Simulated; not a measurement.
# Mn2As2Zn, ωPBEh: a self-consistent calculation at fixed positions

Program: an electronic-structure code (development build), plane waves with its own PAW datasets. The cell matches entry 1536588 of the Crystallography Open Database, at 1.035 times its volume per atom.

## Input

Lengths are in Å, energies in eV and positions fractional. Keys for the starting density, mixing and convergence are left out.

```yaml
crystal:
  lattice:
    - [4.145824, 0.0, 0.0]
    - [-2.072912, 3.590391, 0.0]
    - [0.0, 0.0, 6.647075]
  atoms:
    - { symbol: Mn, position: [0.3333, 0.6667, 0.36944], spin: 4.5 }
    - { symbol: Mn, position: [0.6667, 0.3333, 0.63056], spin: -4.5 }
    - { symbol: As, position: [0.3333, 0.6667, 0.76793] }
    - { symbol: As, position: [0.6667, 0.3333, 0.23207] }
    - { symbol: Zn, position: [0.0, 0.0, 0.0] }
kpoints:
  mp_grid: { grid: [3, 3, 2], shift: [0, 0, 0] }
magnetization:
  spin_polarized: true
scf:
  occupations: { method: fermi_dirac }
hamiltonian:
  pseudopotentials: { kind: paw }
  xc: wpbeh
basis:
  ecutwfc: 420
```

## Result

The hybrid ran on the mesh above. Its free energy and density were then corrected to a 5×5×3 mesh, by adding the change that a PBE run showed between the two meshes.

- Free energy: -20831.7312 eV per cell, -4166.3462 eV per atom (its zero depends on the PAW datasets)
- Valence electrons: 72
- k-points at the start of the run: 8
- Spin: collinear
- Total spin moment of the cell: about 0.0 μB

Electrons near each atom are the smooth valence density's integral over a sphere (radii in Å: Mn 1.40, As 1.40, Zn 1.40). The spheres may overlap, only waves up to 11 Å⁻¹ are summed, and the values aren't ionic charges. The spin moments are the program's own, from other spheres that don't overlap.

| Atom | Electrons | Spin moment, μB |
|---|---|---|
| Mn 1 | 14.06 | 4.24 |
| Mn 2 | 14.06 | -4.24 |
| As 3 | 14.24 | -0.02 |
| As 4 | 14.24 | 0.02 |
| Zn 5 | 10.87 | 0.00 |

Long-wave Fourier components of the smooth valence density, as its integral over the cell times exp(-iG·r), in electrons:

| h k l | d, Å | Re | Im |
|---|---|---|---|
| 0 0 1 | 6.647 | -4.61 | 0.00 |
| 0 1 0 | 3.590 | -13.4 | 0.00 |
| 1 0 0 | 3.590 | -13.4 | 0.00 |
| 1 -1 0 | 3.590 | -13.5 | 0.00 |
| 0 0 2 | 3.324 | -13.7 | 0.00 |
| 0 1 1 | 3.159 | 10.1 | 0.00 |
| 0 1 -1 | 3.159 | 19.3 | 0.00 |
| 1 0 1 | 3.159 | 19.3 | 0.00 |
| 1 0 -1 | 3.159 | 10.1 | 0.00 |
| 1 -1 1 | 3.159 | 10.1 | 0.00 |
| 1 -1 -1 | 3.159 | 19.3 | 0.00 |
| 0 1 2 | 2.439 | -2.37 | 0.00 |
| 0 1 -2 | 2.439 | 35.2 | 0.00 |
| 1 0 2 | 2.439 | 35.2 | 0.00 |

This state isn't known to be the ground state.
